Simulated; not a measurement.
# Sb4As2S4Rh3BLu, r2SCAN: a self-consistent calculation at fixed positions

Program: an electronic-structure code (development build), plane waves with its own PAW datasets. The cell is a stack of two films. It was generated, and needn't be a real material.

## Input

Lengths are in Å, energies in eV and positions fractional. Keys for the starting density, mixing and convergence are left out.

```yaml
crystal:
  lattice:
    - [5.015832, -0.207627, -0.059212]
    - [-0.530392, -3.968954, 0.056166]
    - [-0.195279, -0.198691, 16.399464]
  atoms:
    - { symbol: Sb, position: [0.944204, 0.07858, 0.555578] }
    - { symbol: Sb, position: [0.445526, 0.865818, 0.060764] }
    - { symbol: Sb, position: [0.419656, 0.847655, 0.379782] }
    - { symbol: Sb, position: [0.97265, 0.117293, 0.23678] }
    - { symbol: As, position: [0.955633, 0.658241, 0.683778] }
    - { symbol: As, position: [0.432666, 0.827043, 0.704876] }
    - { symbol: S, position: [0.363427, 0.361057, 0.503117] }
    - { symbol: S, position: [0.020894, 0.634661, 0.105847] }
    - { symbol: S, position: [0.977472, 0.600766, 0.374798] }
    - { symbol: S, position: [0.400792, 0.335775, 0.242317] }
    - { symbol: Rh, position: [0.40666, 0.9071, 0.827895] }
    - { symbol: Rh, position: [0.366431, 0.378297, 0.944009] }
    - { symbol: Rh, position: [0.878044, 0.878785, 0.945277] }
    - { symbol: B, position: [0.348475, 0.931458, 0.932715] }
    - { symbol: Lu, position: [0.860772, 0.384077, 0.821305] }
kpoints:
  mp_grid: { grid: [4, 5, 2], shift: [0.0, 0.0, 0.0] }
magnetization:
  spin_polarized: false
scf:
  occupations: { method: fermi_dirac, width: 0.0197 }
  lower_state_search: "off"
hamiltonian:
  pseudopotentials: { kind: paw }
  xc: r2scan
total_charge: -1
basis:
  ecutwfc: 500
```

## Result

- Free energy: -73481.1523 eV per cell, -4898.7435 eV per atom (its zero depends on the PAW datasets)
- Energy extrapolated to zero smearing: -73481.1473 eV per cell
- Valence electrons: 194
- k-points at the start of the run: 22
- Spin: not polarised

Electrons near each atom are the smooth valence density's integral over a sphere (radii in Å: Sb 1.40, As 1.40, S 1.32, Rh 1.40, B 1.15, Lu 1.40). The spheres may overlap, only waves up to 11 Å⁻¹ are summed, and the values aren't ionic charges.

| Atom | Electrons |
|---|---|
| Sb 1 | 13.00 |
| Sb 2 | 13.29 |
| Sb 3 | 12.98 |
| Sb 4 | 13.06 |
| As 5 | 14.23 |
| As 6 | 14.55 |
| S 7 | 5.28 |
| S 8 | 5.31 |
| S 9 | 5.36 |
| S 10 | 5.43 |
| Rh 11 | 17.07 |
| Rh 12 | 16.66 |
| Rh 13 | 16.13 |
| B 14 | 4.09 |
| Lu 15 | 22.92 |

Long-wave Fourier components of the smooth valence density, as its integral over the cell times exp(-iG·r), in electrons:

| h k l | d, Å | Re | Im |
|---|---|---|---|
| 0 0 1 | 16.392 | 27.8 | 38.6 |
| 0 0 2 | 8.196 | -9.57 | 28.4 |
| 0 0 3 | 5.464 | 1.61 | 7.78 |
| 1 0 0 | 4.998 | 5.30 | -5.33 |
| 1 0 -1 | 4.809 | 0.93 | -2.43 |
| 1 0 1 | 4.754 | -22.9 | 2.88 |
| 1 0 -2 | 4.307 | -9.67 | 4.83 |
| 1 0 2 | 4.229 | -10.1 | -20.4 |
| 0 0 4 | 4.098 | 1.09 | 0.61 |
| 0 1 0 | 3.986 | 17.7 | 18.4 |
| 0 1 1 | 3.897 | -12.0 | -9.59 |
| 0 1 -1 | 3.851 | 7.77 | 9.58 |
| 1 0 -3 | 3.727 | -4.98 | -38.4 |
| 1 0 3 | 3.651 | -19.0 | 14.4 |

This state isn't known to be the ground state.
